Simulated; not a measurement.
# CrF6Bi, RPBE with spin-orbit coupling: a self-consistent calculation at fixed positions

Program: an electronic-structure code (development build), plane waves with its own PAW datasets. The cell is a known structure type with other elements put in, then strained and with its atoms displaced. It was generated, and needn't be a real material.

## Input

Lengths are in Å, energies in eV and positions fractional. Keys for the starting density, mixing and convergence are left out.

```yaml
crystal:
  lattice:
    - [5.218305, 0.000739, -0.000733]
    - [-2.608512, 4.517801, 0.001026]
    - [-0.001058, -3.011455, 4.49009]
  atoms:
    - { symbol: Cr, position: [0.023891, 0.051245, 0.054602] }
    - { symbol: F, position: [0.23078, 0.85495, 0.757492] }
    - { symbol: F, position: [0.878028, 0.11967, 0.785687] }
    - { symbol: F, position: [0.652528, 0.479305, 0.7102] }
    - { symbol: F, position: [0.741636, 0.036968, 0.216872] }
    - { symbol: F, position: [0.162797, 0.914675, 0.241552] }
    - { symbol: F, position: [0.366772, 0.51097, 0.291888] }
    - { symbol: Bi, position: [0.483293, 0.97467, 0.461406] }
kpoints:
  mp_grid: { grid: [4, 5, 4], shift: [0.5, 0.5, 0.5] }
magnetization:
  noncollinear: true
  spin_orbit: true
scf:
  occupations: { method: fermi_dirac }
hamiltonian:
  pseudopotentials: { kind: paw_fr }
  xc: rpbe
basis:
  ecutwfc: 420
```

## Result

- Free energy: -20692.9104 eV per cell, -2586.6138 eV per atom (its zero depends on the PAW datasets)
- Energy extrapolated to zero smearing: -20692.7238 eV per cell
- Valence electrons: 71
- k-points at the start of the run: 40
- Spin: spinor wavefunctions, with every site's spin moment under 0.01 μB

Electrons near each atom are the smooth valence density's integral over a sphere (radii in Å: Cr 1.40, F 0.96, Bi 1.40). The spheres may overlap, only waves up to 11 Å⁻¹ are summed, and the values aren't ionic charges.

| Atom | Electrons |
|---|---|
| Cr 1 | 14.90 |
| F 2 | 6.73 |
| F 3 | 6.76 |
| F 4 | 6.80 |
| F 5 | 6.94 |
| F 6 | 6.93 |
| F 7 | 6.91 |
| Bi 8 | 13.93 |

Long-wave Fourier components of the smooth valence density, as its integral over the cell times exp(-iG·r), in electrons:

| h k l | d, Å | Re | Im |
|---|---|---|---|
| 0 0 1 | 4.490 | 0.32 | -6.00 |
| 1 0 0 | 4.285 | 0.98 | -3.22 |
| 1 -1 0 | 4.284 | 1.43 | 3.37 |
| 0 1 -1 | 4.283 | 4.38 | 3.28 |
| 1 0 -1 | 3.753 | 29.1 | -0.41 |
| 0 1 0 | 3.753 | 26.4 | 0.16 |
| 1 -1 1 | 3.752 | 25.2 | -1.20 |
| 1 -1 -1 | 2.701 | 5.77 | 6.90 |
| 1 0 1 | 2.700 | 11.3 | 1.87 |
| 0 1 -2 | 2.700 | 7.71 | -0.60 |
| 2 -1 0 | 2.609 | 2.13 | 2.66 |
| 1 1 -1 | 2.609 | 3.13 | -3.89 |
| 1 -2 1 | 2.608 | 1.54 | 0.77 |
| 0 1 1 | 2.314 | 6.72 | -9.88 |

A later search on this cell and these settings reached a state 236 meV per atom lower, so the state above isn't the ground state.
